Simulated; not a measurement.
# Ge4Te4, r2SCAN: a self-consistent calculation at fixed positions

Program: an electronic-structure code (development build), plane waves with its own PAW datasets. The cell is strained, with displaced atoms. It was generated, and needn't be a real material.

## Input

Lengths are in Å, energies in eV and positions fractional. Keys for the starting density, mixing and convergence are left out.

```yaml
crystal:
  lattice:
    - [-2.90642, 3.108301, 6.12081]
    - [2.889566, -2.593102, 5.854784]
    - [3.01333, 2.966039, 0.124586]
  atoms:
    - { symbol: Ge, position: [0.971693, 0.997792, 0.958387] }
    - { symbol: Ge, position: [0.989694, 0.527429, 0.498481] }
    - { symbol: Ge, position: [0.498644, 0.001024, 0.552179] }
    - { symbol: Ge, position: [0.478829, 0.517029, 0.015491] }
    - { symbol: Te, position: [0.280895, 0.223544, 0.016183] }
    - { symbol: Te, position: [0.242292, 0.765562, 0.550701] }
    - { symbol: Te, position: [0.741626, 0.239806, 0.469279] }
    - { symbol: Te, position: [0.726958, 0.783435, 0.103025] }
kpoints:
  mp_grid: { grid: [3, 3, 4], shift: [0.5, 0.0, 0.5] }
magnetization:
  spin_polarized: false
scf:
  occupations: { method: fermi_dirac }
  lower_state_search: "off"
hamiltonian:
  pseudopotentials: { kind: paw }
  xc: r2scan
basis:
  ecutwfc: 500
```

## Result

- Free energy: -45189.6391 eV per cell, -5648.7049 eV per atom (its zero depends on the PAW datasets)
- Energy extrapolated to zero smearing: -45189.6282 eV per cell
- Valence electrons: 120
- k-points at the start of the run: 18
- Spin: not polarised

Electrons near each atom are the smooth valence density's integral over a sphere (radii in Å: Ge 1.40, Te 1.40). The spheres may overlap, only waves up to 11 Å⁻¹ are summed, and the values aren't ionic charges.

| Atom | Electrons |
|---|---|
| Ge 1 | 12.72 |
| Ge 2 | 12.56 |
| Ge 3 | 12.84 |
| Ge 4 | 12.63 |
| Te 5 | 14.11 |
| Te 6 | 14.16 |
| Te 7 | 14.10 |
| Te 8 | 14.20 |

Long-wave Fourier components of the smooth valence density, as the integral over the cell of the density times exp(-iG·r), in electrons:

| h k l | d, Å | Re | Im |
|---|---|---|---|
| 1 0 0 | 6.925 | -4.96 | 1.39 |
| 0 1 0 | 6.519 | 7.75 | 3.39 |
| 1 1 0 | 5.971 | -0.22 | 6.18 |
| 0 0 1 | 4.222 | -1.48 | -1.60 |
| 1 -1 0 | 4.058 | -1.50 | 0.04 |
| 2 1 0 | 3.669 | 0.89 | 2.32 |
| 1 0 1 | 3.635 | 6.15 | -0.95 |
| 0 1 1 | 3.624 | 1.98 | 3.56 |
| 1 0 -1 | 3.576 | -14.3 | -4.14 |
| 1 1 1 | 3.548 | 1.29 | 8.40 |
| 1 2 0 | 3.486 | -1.47 | 0.50 |
| 0 1 -1 | 3.469 | 2.00 | -7.96 |
| 2 0 0 | 3.462 | -0.42 | 6.67 |
| 1 1 -1 | 3.354 | 1.08 | -5.67 |

This state isn't known to be the ground state.
